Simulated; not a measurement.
# CsP3Zn4, PBE: a self-consistent calculation at fixed positions

Program: an electronic-structure code (development build), plane waves with its own PAW datasets. The cell is strained, with displaced atoms. It was generated, and needn't be a real material.

## Input

Lengths are in Å, energies in eV and positions fractional. Keys for the starting density, mixing and convergence are left out.

```yaml
crystal:
  lattice:
    - [4.341312, 0.018233, -0.028314]
    - [0.018233, 4.083053, 0.075175]
    - [-0.071611, 0.190133, 9.813351]
  atoms:
    - { symbol: Cs, position: [0.001599, 0.990733, 0.497666] }
    - { symbol: P, position: [0.493239, 0.509397, 0.270059] }
    - { symbol: P, position: [0.498137, 0.489924, 0.722204] }
    - { symbol: P, position: [0.004837, 0.003316, 0.9963] }
    - { symbol: Zn, position: [0.9947, 0.504393, 0.148335] }
    - { symbol: Zn, position: [0.492352, 0.996665, 0.154083] }
    - { symbol: Zn, position: [0.998767, 0.498512, 0.846086] }
    - { symbol: Zn, position: [0.5064, 0.989418, 0.84529] }
kpoints:
  mp_grid: { grid: [4, 5, 2], shift: [0.5, 0.0, 0.5] }
magnetization:
  spin_polarized: false
scf:
  occupations: { method: fermi_dirac }
  lower_state_search: "off"
hamiltonian:
  pseudopotentials: { kind: paw }
  xc: pbe
basis:
  ecutwfc: 420
```

## Result

- Free energy: -21216.2138 eV per cell, -2652.0267 eV per atom (its zero depends on the PAW datasets)
- Energy extrapolated to zero smearing: -21216.1983 eV per cell
- Valence electrons: 72
- k-points at the start of the run: 20
- Spin: not polarised

Electrons near each atom are the smooth valence density's integral over a sphere (radii in Å: Cs 1.40, P 1.39, Zn 1.40). The spheres may overlap, only waves up to 11 Å⁻¹ are summed, and the values aren't ionic charges.

| Atom | Electrons |
|---|---|
| Cs 1 | 6.66 |
| P 2 | 4.62 |
| P 3 | 4.57 |
| P 4 | 4.66 |
| Zn 5 | 11.28 |
| Zn 6 | 11.38 |
| Zn 7 | 11.28 |
| Zn 8 | 11.34 |

Long-wave Fourier components of the smooth valence density, as its integral over the cell times exp(-iG·r), in electrons:

| h k l | d, Å | Re | Im |
|---|---|---|---|
| 0 0 1 | 9.807 | 21.6 | 0.22 |
| 0 0 2 | 4.904 | -11.5 | -0.26 |
| 1 0 0 | 4.341 | 1.77 | 0.00 |
| 0 1 0 | 4.081 | 1.63 | 1.23 |
| 1 0 -1 | 3.990 | 0.05 | -0.03 |
| 1 0 1 | 3.949 | -1.12 | 0.36 |
| 0 1 1 | 3.819 | -0.88 | 0.10 |
| 0 1 -1 | 3.718 | -1.38 | 0.43 |
| 1 0 -2 | 3.273 | 11.0 | -0.30 |
| 0 0 3 | 3.269 | -33.4 | -0.86 |
| 1 0 2 | 3.228 | 9.73 | 0.14 |
| 0 1 2 | 3.197 | 8.55 | 0.38 |
| 0 1 -2 | 3.080 | 8.08 | -0.68 |
| 1 1 0 | 2.987 | -25.1 | -0.84 |

This state isn't known to be the ground state.
